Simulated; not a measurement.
# PbTiO3, PBE: a self-consistent calculation at fixed positions

Program: an electronic-structure code (development build), plane waves with its own PAW datasets. The cell is strained, with displaced atoms. It was generated, and needn't be a real material.

## Input

Lengths are in Å, energies in eV and positions fractional. Keys for the starting density, mixing and convergence are left out.

```yaml
crystal:
  lattice:
    - [3.962678, -0.023715, 0.028623]
    - [-0.023715, 3.927643, -0.013109]
    - [0.029947, -0.013715, 4.138697]
  atoms:
    - { symbol: Pb, position: [0.015177, 0.00096, 0.989987] }
    - { symbol: Ti, position: [0.500789, 0.507563, 0.538682] }
    - { symbol: O, position: [0.50277, 0.485521, 0.118936] }
    - { symbol: O, position: [0.494963, 0.003043, 0.584255] }
    - { symbol: O, position: [0.961065, 0.488667, 0.608771] }
kpoints:
  mp_grid: { grid: [5, 5, 4], shift: [0.5, 0.5, 0.5] }
magnetization:
  spin_polarized: false
scf:
  occupations: { method: fermi_dirac, width: 0.0298 }
  lower_state_search: "off"
hamiltonian:
  pseudopotentials: { kind: paw }
  xc: pbe
basis:
  ecutwfc: 420
```

## Result

- Free energy: -16112.2447 eV per cell, -3222.4489 eV per atom (its zero depends on the PAW datasets)
- Energy extrapolated to zero smearing: -16112.2447 eV per cell
- Valence electrons: 44
- k-points at the start of the run: 50
- Spin: not polarised

Electrons near each atom are the smooth valence density's integral over a sphere (radii in Å: Pb 1.40, Ti 1.40, O 0.95). The spheres may overlap, only waves up to 11 Å⁻¹ are summed, and the values aren't ionic charges.

| Atom | Electrons |
|---|---|
| Pb 1 | 11.81 |
| Ti 2 | 12.21 |
| O 3 | 5.71 |
| O 4 | 5.70 |
| O 5 | 5.71 |

Long-wave Fourier components of the smooth valence density, as the integral over the cell of the density times exp(-iG·r), in electrons:

| h k l | d, Å | Re | Im |
|---|---|---|---|
| 0 0 1 | 4.138 | -3.67 | 5.04 |
| 1 0 0 | 3.962 | -4.56 | 0.36 |
| 0 1 0 | 3.927 | -4.31 | -0.57 |
| 1 0 1 | 2.883 | 10.6 | 0.86 |
| 0 1 -1 | 2.858 | 10.3 | -1.53 |
| 1 0 -1 | 2.841 | 11.5 | -3.55 |
| 0 1 1 | 2.840 | 10.0 | 0.86 |
| 1 -1 0 | 2.806 | 9.42 | -1.79 |
| 1 1 0 | 2.773 | 9.46 | -2.14 |
| 1 -1 1 | 2.339 | 8.77 | -5.30 |
| 1 1 1 | 2.309 | 9.36 | -3.94 |
| 1 -1 -1 | 2.307 | 8.18 | 4.52 |
| 1 1 -1 | 2.298 | 7.22 | 5.65 |
| 0 0 2 | 2.069 | 11.3 | -10.8 |

This state isn't known to be the ground state.
